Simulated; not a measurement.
# NiY2In4, a composed functional: a self-consistent calculation at fixed positions

Program: an electronic-structure code (development build), plane waves with its own PAW datasets. The cell is a crystal's, with a point defect. It was generated, and needn't be a real material.

## Input

Lengths are in Å, energies in eV and positions fractional. Keys for the starting density, mixing and convergence are left out.

```yaml
crystal:
  lattice:
    - [4.134333, 0.00376, 0.019771]
    - [2.062627, -5.002389, -0.014647]
    - [-0.033447, -0.034373, -7.031545]
  atoms:
    - { symbol: Ni, position: [0.804258, 0.416445, 0.738852] }
    - { symbol: "Y", position: [0.02382, 0.856588, 0.71837] }
    - { symbol: "Y", position: [0.012615, 0.103162, 0.264833] }
    - { symbol: In, position: [0.34407, 0.309888, 0.985215] }
    - { symbol: In, position: [0.658738, 0.669189, 0.449626] }
    - { symbol: In, position: [0.632032, 0.728277, 0.04078] }
    - { symbol: In, position: [0.35508, 0.285327, 0.579615] }
kpoints:
  mp_grid: { grid: [3, 2, 2], shift: [0, 0, 0] }
magnetization:
  spin_polarized: false
scf:
  occupations: { method: methfessel_paxton, width: 0.2596 }
hamiltonian:
  pseudopotentials: { kind: paw }
  xc: { preset: r2scan0, exx: 0.075 }
basis:
  ecutwfc: 500
```

## Result

The hybrid ran on the mesh above. Its free energy and density were then corrected to a 5×4×3 mesh, by adding the change that an r2SCAN run showed between the two meshes.

- Free energy: -36012.1493 eV per cell, -5144.5928 eV per atom (its zero depends on the PAW datasets)
- Valence electrons: 92
- k-points at the start of the run: 8
- Spin: not polarised

Electrons near each atom are the smooth valence density's integral over a sphere (radii in Å: Ni 1.38, Y 1.40, In 1.40). The spheres may overlap, only waves up to 11 Å⁻¹ are summed, and the values aren't ionic charges.

| Atom | Electrons |
|---|---|
| Ni 1 | 18.08 |
| Y 2 | 8.99 |
| Y 3 | 8.92 |
| In 4 | 11.67 |
| In 5 | 11.80 |
| In 6 | 11.67 |
| In 7 | 11.84 |

Long-wave Fourier components of the smooth valence density, as its integral over the cell times exp(-iG·r), in electrons:

| h k l | d, Å | Re | Im |
|---|---|---|---|
| 0 0 1 | 7.031 | -2.32 | 17.0 |
| 0 1 0 | 5.004 | -15.3 | -7.07 |
| 0 1 1 | 4.096 | 9.31 | -13.8 |
| 0 1 -1 | 4.058 | -7.21 | 14.5 |
| 1 0 0 | 3.823 | -3.52 | 12.3 |
| 1 1 0 | 3.819 | -8.47 | -15.2 |
| 0 0 2 | 3.515 | 1.26 | -8.17 |
| 1 0 -1 | 3.377 | 2.42 | -7.32 |
| 1 1 -1 | 3.363 | -1.68 | 0.40 |
| 1 1 1 | 3.349 | -4.14 | 4.63 |
| 1 0 1 | 3.341 | -9.04 | 2.15 |
| 0 1 2 | 2.890 | -6.29 | 7.34 |
| 0 1 -2 | 2.864 | 1.61 | 6.45 |
| 1 0 -2 | 2.604 | -22.2 | -11.7 |

This state isn't known to be the ground state.
